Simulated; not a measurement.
# MnNbF6, PBE with spin-orbit coupling: a self-consistent calculation at fixed positions

Program: an electronic-structure code (development build), plane waves with its own PAW datasets. The cell is strained, with displaced atoms. It was generated, and needn't be a real material.

## Input

Lengths are in Å, energies in eV and positions fractional. Keys for the starting density, mixing and convergence are left out.

```yaml
crystal:
  lattice:
    - [5.444504, -0.015934, 0.012206]
    - [-2.736051, 4.766146, -0.047192]
    - [0.020079, -3.214404, 4.860946]
  atoms:
    - { symbol: Mn, position: [0.509743, 0.996671, 0.521571], spin: 4.5, spin_axis: [0.00345, -0.55158, 0.83412] }
    - { symbol: Nb, position: [0.992123, 0.98476, 0.994997], spin: -1, spin_axis: [0.00345, -0.55158, 0.83412] }
    - { symbol: F, position: [0.323981, 0.469883, 0.217294] }
    - { symbol: F, position: [0.774213, 0.120529, 0.258046] }
    - { symbol: F, position: [0.146136, 0.904404, 0.241495] }
    - { symbol: F, position: [0.642677, 0.524394, 0.754582] }
    - { symbol: F, position: [0.242975, 0.905295, 0.758965] }
    - { symbol: F, position: [0.864955, 0.09135, 0.759457] }
kpoints:
  mp_grid: { grid: [4, 5, 4], shift: [0.0, 0.5, 0.5] }
magnetization:
  noncollinear: true
  spin_orbit: true
scf:
  occupations: { method: fermi_dirac }
hamiltonian:
  pseudopotentials: { kind: paw_fr }
  xc: pbe
basis:
  ecutwfc: 420
```

## Result

- Free energy: -13307.7838 eV per cell, -1663.4730 eV per atom (its zero depends on the PAW datasets)
- Energy extrapolated to zero smearing: -13307.7091 eV per cell
- Valence electrons: 70
- k-points at the start of the run: 80
- Spin: spinor wavefunctions
- Total spin moment of the cell: about (-1.0, -1.3, 3.7) μB

Electrons near each atom are the smooth valence density's integral over a sphere (radii in Å: Mn 1.40, Nb 1.40, F 0.96). The spheres may overlap, only waves up to 11 Å⁻¹ are summed, and the values aren't ionic charges. The spin moments are the program's own, under a smooth weight round each atom that overlaps its neighbours', so an atom can show some of a neighbour's spin and they needn't add up to the total.

| Atom | Electrons | Spin moment (x, y, z), μB |
|---|---|---|
| Mn 1 | 13.97 | -1.05, -1.32, 3.89 |
| Nb 2 | 11.84 | 0.16, 0.16, -0.53 |
| F 3 | 6.74 | -0.02, -0.03, 0.08 |
| F 4 | 6.72 | -0.01, -0.01, 0.03 |
| F 5 | 6.72 | 0.00, -0.01, 0.03 |
| F 6 | 6.74 | -0.01, -0.02, 0.05 |
| F 7 | 6.75 | -0.03, -0.04, 0.10 |
| F 8 | 6.75 | -0.03, -0.04, 0.10 |

Long-wave Fourier components of the smooth valence density, as the integral over the cell of the density times exp(-iG·r), in electrons:

| h k l | d, Å | Re | Im |
|---|---|---|---|
| 0 0 1 | 4.833 | -0.66 | 2.05 |
| 0 1 -1 | 4.544 | -0.76 | -1.69 |
| 1 -1 0 | 4.487 | -0.27 | 1.10 |
| 1 0 0 | 4.477 | -0.62 | 0.11 |
| 1 -1 1 | 3.989 | 27.7 | -0.55 |
| 1 0 -1 | 3.961 | 27.1 | 0.86 |
| 0 1 0 | 3.946 | 27.6 | 0.17 |
| 0 1 -2 | 2.908 | 8.77 | 1.05 |
| 1 0 1 | 2.867 | 9.48 | -4.15 |
| 1 -1 -1 | 2.861 | 11.0 | -1.15 |
| 1 -2 1 | 2.748 | 2.08 | -3.35 |
| 1 1 -1 | 2.734 | 2.90 | 1.86 |
| 2 -1 0 | 2.722 | 1.77 | -0.01 |
| 1 -1 2 | 2.487 | -4.51 | 1.76 |

This state isn't known to be the ground state.
